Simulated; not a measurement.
# Ru3Zr3Si3, a composed functional: a self-consistent calculation at fixed positions

Program: an electronic-structure code (development build), plane waves with its own PAW datasets. The cell is strained, with displaced atoms. It was generated, and needn't be a real material.

## Input

Lengths are in Å, energies in eV and positions fractional. Keys for the starting density, mixing and convergence are left out.

```yaml
crystal:
  lattice:
    - [3.398026, 5.748354, 0.083973]
    - [-3.491243, 5.802173, -0.029736]
    - [0.062465, 0.017202, 3.708865]
  atoms:
    - { symbol: Ru, position: [0.238602, 0.765614, 0.983587] }
    - { symbol: Ru, position: [0.753664, 0.977083, 0.977187] }
    - { symbol: Ru, position: [0.991656, 0.253859, 0.986446] }
    - { symbol: Zr, position: [0.58538, 0.396122, 0.500563] }
    - { symbol: Zr, position: [0.431604, 0.032595, 0.531912] }
    - { symbol: Zr, position: [0.989861, 0.589486, 0.468192] }
    - { symbol: Si, position: [0.03719, 0.98422, 0.502852] }
    - { symbol: Si, position: [0.347208, 0.313636, 0.954056] }
    - { symbol: Si, position: [0.665206, 0.648027, 0.049707] }
kpoints:
  mp_grid: { grid: [3, 3, 5], shift: [0.0, 0.0, 0.0] }
magnetization:
  spin_polarized: false
scf:
  occupations: { method: gaussian, width: 0.0411 }
  lower_state_search: "off"
hamiltonian:
  pseudopotentials: { kind: paw }
  xc: { exchange: r2scan, correlation: pbesol }
basis:
  ecutwfc: 500
```

## Result

- Free energy: -32230.9049 eV per cell, -3581.2117 eV per atom (its zero depends on the PAW datasets)
- Energy extrapolated to zero smearing: -32230.9025 eV per cell
- Valence electrons: 96
- k-points at the start of the run: 23
- Spin: not polarised

Electrons near each atom are the smooth valence density's integral over a sphere (radii in Å: Ru 1.40, Zr 1.40, Si 1.40). The spheres may overlap, only waves up to 11 Å⁻¹ are summed, and the values aren't ionic charges.

| Atom | Electrons |
|---|---|
| Ru 1 | 15.33 |
| Ru 2 | 15.33 |
| Ru 3 | 15.29 |
| Zr 4 | 10.07 |
| Zr 5 | 10.27 |
| Zr 6 | 10.02 |
| Si 7 | 3.95 |
| Si 8 | 4.02 |
| Si 9 | 3.79 |

Long-wave Fourier components of the smooth valence density, as its integral over the cell times exp(-iG·r), in electrons:

| h k l | d, Å | Re | Im |
|---|---|---|---|
| 0 1 0 | 5.957 | 8.42 | -0.84 |
| 1 0 0 | 5.873 | 7.36 | 1.74 |
| 1 1 0 | 5.774 | 4.43 | 2.51 |
| 0 0 1 | 3.707 | 14.0 | 3.85 |
| 1 -1 0 | 3.443 | -13.7 | 4.20 |
| 1 2 0 | 3.384 | -16.1 | 11.0 |
| 2 1 0 | 3.337 | -11.7 | -13.2 |
| 1 0 1 | 3.183 | 14.3 | -1.65 |
| 0 1 -1 | 3.182 | 11.1 | -1.06 |
| 1 1 1 | 3.134 | 11.4 | -1.84 |
| 0 1 1 | 3.114 | 13.5 | 6.77 |
| 1 1 -1 | 3.106 | 12.2 | -3.31 |
| 1 0 -1 | 3.088 | 12.4 | 1.22 |
| 0 2 0 | 2.978 | -0.57 | 3.13 |

This state isn't known to be the ground state.
